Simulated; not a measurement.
# Mo4Cl8, a composed functional: a self-consistent calculation at fixed positions

Program: an electronic-structure code (development build), plane waves with its own PAW datasets. The cell is a slab in vacuum. It was generated, and needn't be a real material.

## Input

Lengths are in Å, energies in eV and positions fractional. Keys for the starting density, mixing and convergence are left out.

```yaml
crystal:
  lattice:
    - [3.489948, 0.0, 0.0]
    - [-0.238415, 8.889895, 0.0]
    - [0.0, 0.0, 18.473434]
  atoms:
    - { symbol: Mo, position: [0.040987, 0.666606, 0.186771] }
    - { symbol: Mo, position: [0.059195, 0.235927, 0.426207] }
    - { symbol: Mo, position: [0.520162, 0.164287, 0.179178] }
    - { symbol: Mo, position: [0.502614, 0.75362, 0.423472] }
    - { symbol: Cl, position: [0.006279, 0.178846, 0.101221] }
    - { symbol: Cl, position: [0.061182, 0.761587, 0.330306] }
    - { symbol: Cl, position: [0.999164, 0.590036, 0.030457] }
    - { symbol: Cl, position: [0.060443, 0.160337, 0.279548] }
    - { symbol: Cl, position: [0.486221, 0.484346, 0.209642] }
    - { symbol: Cl, position: [0.584436, 0.075232, 0.452532] }
    - { symbol: Cl, position: [0.486454, 0.843465, 0.167227] }
    - { symbol: Cl, position: [0.561151, 0.415169, 0.39989] }
kpoints:
  mp_grid: { grid: [5, 2, 1], shift: [0.0, 0.0, 0.0] }
magnetization:
  spin_polarized: false
scf:
  occupations: { method: fermi_dirac }
  lower_state_search: "off"
hamiltonian:
  pseudopotentials: { kind: paw }
  xc:
    exchange: { pbe: { weight: 1.0, kappa: 0.768, mu: 0.1739 } }
    correlation: lyp
basis:
  ecutwfc: 420
```

## Result

- Free energy: -28252.5769 eV per cell, -2354.3814 eV per atom (its zero depends on the PAW datasets)
- Energy extrapolated to zero smearing: -28252.2277 eV per cell
- Valence electrons: 112
- k-points at the start of the run: 6
- Spin: not polarised

Electrons near each atom are the smooth valence density's integral over a sphere (radii in Å: Mo 1.40, Cl 1.28). The spheres may overlap, only waves up to 11 Å⁻¹ are summed, and the values aren't ionic charges.

| Atom | Electrons |
|---|---|
| Mo 1 | 12.57 |
| Mo 2 | 12.70 |
| Mo 3 | 12.61 |
| Mo 4 | 12.30 |
| Cl 5 | 6.39 |
| Cl 6 | 6.28 |
| Cl 7 | 6.00 |
| Cl 8 | 6.25 |
| Cl 9 | 6.31 |
| Cl 10 | 6.41 |
| Cl 11 | 6.36 |
| Cl 12 | 6.30 |

Long-wave Fourier components of the smooth valence density, as its integral over the cell times exp(-iG·r), in electrons:

| h k l | d, Å | Re | Im |
|---|---|---|---|
| 0 0 1 | 18.473 | -12.4 | -74.3 |
| 0 0 2 | 9.237 | -5.05 | 2.15 |
| 0 1 0 | 8.890 | 0.04 | -2.62 |
| 0 1 1 | 8.011 | -6.52 | 3.87 |
| 0 1 -1 | 8.011 | -5.04 | 4.60 |
| 0 1 2 | 6.405 | 0.57 | -3.55 |
| 0 1 -2 | 6.405 | -0.23 | -2.94 |
| 0 0 3 | 6.158 | -25.5 | -25.7 |
| 0 1 3 | 5.062 | -11.9 | 2.37 |
| 0 1 -3 | 5.062 | -2.37 | 6.86 |
| 0 0 4 | 4.618 | -9.97 | 42.8 |
| 0 2 0 | 4.445 | -30.2 | -25.8 |
| 0 2 1 | 4.322 | -5.62 | 10.4 |
| 0 2 -1 | 4.322 | 29.2 | -31.0 |

This state isn't known to be the ground state.
